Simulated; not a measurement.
# F6Te2, PBE: a self-consistent calculation at fixed positions

Program: an electronic-structure code (development build), plane waves with its own PAW datasets. The cell is a known structure type with other elements put in, at an estimated volume. It was generated, and needn't be a real material.

## Input

Lengths are in Å, energies in eV and positions fractional. Keys for the starting density, mixing and convergence are left out.

```yaml
crystal:
  lattice:
    - [2.461597, -4.589905, 0.0]
    - [0.0, 2.955038, -4.288877]
    - [5.509975, 0.0, 0.0]
  atoms:
    - { symbol: F, position: [0.1, 0.75, 0.75] }
    - { symbol: F, position: [0.5, 0.35, 0.75] }
    - { symbol: F, position: [0.9, 0.15, 0.75] }
    - { symbol: F, position: [0.9, 0.25, 0.25] }
    - { symbol: F, position: [0.5, 0.65, 0.25] }
    - { symbol: F, position: [0.1, 0.85, 0.25] }
    - { symbol: Te, position: [0.0, 0.0, 0.0] }
    - { symbol: Te, position: [0.0, 0.5, 0.5] }
kpoints:
  mp_grid: { grid: [5, 4, 4], shift: [0.0, 0.5, 0.0] }
magnetization:
  spin_polarized: false
scf:
  occupations: { method: fermi_dirac, width: 0.0416 }
  lower_state_search: "off"
hamiltonian:
  pseudopotentials: { kind: paw }
  xc: pbe
basis:
  ecutwfc: 420
```

## Result

- Free energy: -18797.8935 eV per cell, -2349.7367 eV per atom (its zero depends on the PAW datasets)
- Energy extrapolated to zero smearing: -18797.8829 eV per cell
- Valence electrons: 74
- k-points at the start of the run: 40
- Spin: not polarised

Electrons near each atom are the smooth valence density's integral over a sphere (radii in Å: F 0.96, Te 1.40). The spheres may overlap, only waves up to 11 Å⁻¹ are summed, and the values aren't ionic charges.

| Atom | Electrons |
|---|---|
| F 1 | 6.86 |
| F 2 | 6.85 |
| F 3 | 6.86 |
| F 4 | 6.86 |
| F 5 | 6.85 |
| F 6 | 6.86 |
| Te 7 | 15.02 |
| Te 8 | 15.02 |

Long-wave Fourier components of the smooth valence density, as its integral over the cell times exp(-iG·r), in electrons:

| h k l | d, Å | Re | Im |
|---|---|---|---|
| 0 1 1 | 3.780 | 29.3 | 0.00 |
| 1 -1 1 | 3.780 | 29.3 | 0.00 |
| 1 0 0 | 3.780 | 29.3 | 0.00 |
| 0 1 -1 | 2.747 | 10.9 | 0.00 |
| 1 0 2 | 2.747 | 10.9 | 0.00 |
| 1 -1 -1 | 2.747 | 10.9 | 0.00 |
| 1 -2 0 | 2.604 | 3.24 | 0.00 |
| 1 1 1 | 2.604 | 3.24 | 0.00 |
| 2 -1 1 | 2.604 | 3.25 | 0.00 |
| 0 0 2 | 2.308 | -12.8 | 0.00 |
| 1 -2 1 | 2.268 | -19.2 | 0.00 |
| 1 -2 -1 | 2.268 | 19.2 | 0.00 |
| 2 -1 2 | 2.268 | 19.2 | 0.00 |
| 1 1 0 | 2.268 | 19.2 | 0.00 |

This state isn't known to be the ground state.
